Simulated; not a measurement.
# F6RuBr, r2SCAN: a self-consistent calculation at fixed positions

Program: an electronic-structure code (development build), plane waves with its own PAW datasets. The cell is a crystal's, with a point defect. It was generated, and needn't be a real material.

## Input

Lengths are in Å, energies in eV and positions fractional. Keys for the starting density, mixing and convergence are left out.

```yaml
crystal:
  lattice:
    - [4.533113, 0.029456, 0.056621]
    - [-0.483972, 4.794054, -0.062797]
    - [-0.461178, -0.67177, 4.582575]
  atoms:
    - { symbol: F, position: [0.081386, 0.801153, 0.713907] }
    - { symbol: F, position: [0.706722, 0.074772, 0.821689] }
    - { symbol: F, position: [0.818754, 0.704554, 0.075601] }
    - { symbol: F, position: [0.936858, 0.19702, 0.290701] }
    - { symbol: F, position: [0.294529, 0.923165, 0.186927] }
    - { symbol: F, position: [0.188723, 0.290788, 0.919824] }
    - { symbol: Ru, position: [0.509299, 0.499392, 0.486636] }
    - { symbol: Br, position: [0.990195, 0.987984, 0.994309] }
kpoints:
  mp_grid: { grid: [4, 4, 4], shift: [0.0, 0.0, 0.5] }
magnetization:
  spin_polarized: false
scf:
  occupations: { method: cold, width: 0.109 }
  lower_state_search: "off"
hamiltonian:
  pseudopotentials: { kind: paw }
  xc: r2scan
total_charge: 1
basis:
  ecutwfc: 500
```

## Result

- Free energy: -13528.2180 eV per cell, -1691.0273 eV per atom (its zero depends on the PAW datasets)
- Energy extrapolated to zero smearing: -13528.2145 eV per cell
- Valence electrons: 64
- k-points at the start of the run: 32
- Spin: not polarised

Electrons near each atom are the smooth valence density's integral over a sphere (radii in Å: F 0.96, Ru 1.40, Br 1.40). The spheres may overlap, only waves up to 11 Å⁻¹ are summed, and the values aren't ionic charges.

| Atom | Electrons |
|---|---|
| F 1 | 6.90 |
| F 2 | 6.90 |
| F 3 | 6.86 |
| F 4 | 6.86 |
| F 5 | 6.85 |
| F 6 | 6.78 |
| Ru 7 | 14.23 |
| Br 8 | 12.04 |

Long-wave Fourier components of the smooth valence density, as its integral over the cell times exp(-iG·r), in electrons:

| h k l | d, Å | Re | Im |
|---|---|---|---|
| 0 1 0 | 4.739 | 3.47 | 0.24 |
| 0 0 1 | 4.580 | 4.92 | -0.88 |
| 1 0 0 | 4.489 | 4.42 | 0.12 |
| 0 1 -1 | 3.584 | 15.1 | -0.57 |
| 1 -1 0 | 3.451 | 13.2 | -0.85 |
| 1 0 -1 | 3.385 | 13.8 | -0.95 |
| 1 1 0 | 3.096 | 11.3 | -0.58 |
| 0 1 1 | 3.063 | 12.2 | 1.04 |
| 1 0 1 | 3.053 | 12.2 | 0.51 |
| 1 -1 1 | 2.803 | -2.61 | -0.64 |
| 1 1 -1 | 2.799 | -1.21 | 1.81 |
| 1 -1 -1 | 2.712 | -2.38 | 1.17 |
| 1 1 1 | 2.381 | -29.3 | 0.64 |
| 0 2 0 | 2.369 | -1.01 | 0.00 |

This state isn't known to be the ground state.
